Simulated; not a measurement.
# Rb2F5V2, r2SCAN: a self-consistent calculation at fixed positions

Program: an electronic-structure code (development build), plane waves with its own PAW datasets. The cell is a crystal's, with a point defect. It was generated, and needn't be a real material.

## Input

Lengths are in Å, energies in eV and positions fractional. Keys for the starting density, mixing and convergence are left out.

```yaml
crystal:
  lattice:
    - [4.184709, 0.031699, -4.045405]
    - [0.000559, 4.220171, -0.03114]
    - [4.188869, -0.030581, 4.049565]
  atoms:
    - { symbol: Rb, position: [0.019007, 0.922412, 0.967109] }
    - { symbol: Rb, position: [0.489646, 0.033524, 0.465963] }
    - { symbol: F, position: [0.246046, 0.59114, 0.256154] }
    - { symbol: F, position: [0.746197, 0.446973, 0.722624] }
    - { symbol: F, position: [0.276756, 0.474837, 0.749421] }
    - { symbol: F, position: [0.789756, 0.445915, 0.21991] }
    - { symbol: F, position: [0.508136, 0.007165, 0.005821] }
    - { symbol: V, position: [0.941403, 0.504176, 0.521361] }
    - { symbol: V, position: [0.520204, 0.499665, 0.030567] }
kpoints:
  mp_grid: { grid: [3, 4, 3], shift: [0.0, 0.0, 0.0] }
magnetization:
  spin_polarized: true
scf:
  occupations: { method: tetrahedron }
hamiltonian:
  pseudopotentials: { kind: paw }
  xc: r2scan
total_charge: 2
basis:
  ecutwfc: 500
```

## Result

- Free energy: -16462.1254 eV per cell, -1829.1250 eV per atom (its zero depends on the PAW datasets)
- Valence electrons: 77
- k-points at the start of the run: 19
- Spin: collinear
- Total spin moment of the cell: about 5.0 μB

Electrons near each atom are the smooth valence density's integral over a sphere (radii in Å: Rb 1.40, F 0.96, V 1.40). The spheres may overlap, only waves up to 11 Å⁻¹ are summed, and the values aren't ionic charges. The spin moments are the program's own, from other spheres that don't overlap.

| Atom | Electrons | Spin moment, μB |
|---|---|---|
| Rb 1 | 7.46 | 0.01 |
| Rb 2 | 7.46 | 0.01 |
| F 3 | 6.70 | 0.00 |
| F 4 | 6.86 | -0.01 |
| F 5 | 6.67 | 0.00 |
| F 6 | 6.74 | 0.00 |
| F 7 | 6.71 | 0.01 |
| V 8 | 12.70 | 1.56 |
| V 9 | 11.82 | 1.76 |

Long-wave Fourier components of the smooth valence density, as its integral over the cell times exp(-iG·r), in electrons:

| h k l | d, Å | Re | Im |
|---|---|---|---|
| 0 0 1 | 5.823 | 6.44 | -0.89 |
| 1 0 0 | 5.817 | -6.85 | 4.09 |
| 0 1 0 | 4.220 | -25.7 | -0.23 |
| 1 0 1 | 4.187 | -13.4 | 0.92 |
| 1 0 -1 | 4.047 | -12.7 | -4.74 |
| 0 1 -1 | 3.434 | 2.42 | 3.27 |
| 1 1 0 | 3.434 | -0.10 | -1.38 |
| 0 1 1 | 3.400 | 9.07 | 1.83 |
| 1 -1 0 | 3.398 | -12.5 | -8.49 |
| 1 1 1 | 2.973 | 16.3 | 0.65 |
| 1 -1 1 | 2.972 | 17.4 | 6.19 |
| 1 1 -1 | 2.943 | 18.5 | 4.95 |
| 0 0 2 | 2.911 | 7.00 | -5.78 |
| 2 0 0 | 2.908 | 6.29 | 6.39 |

This state isn't known to be the ground state.
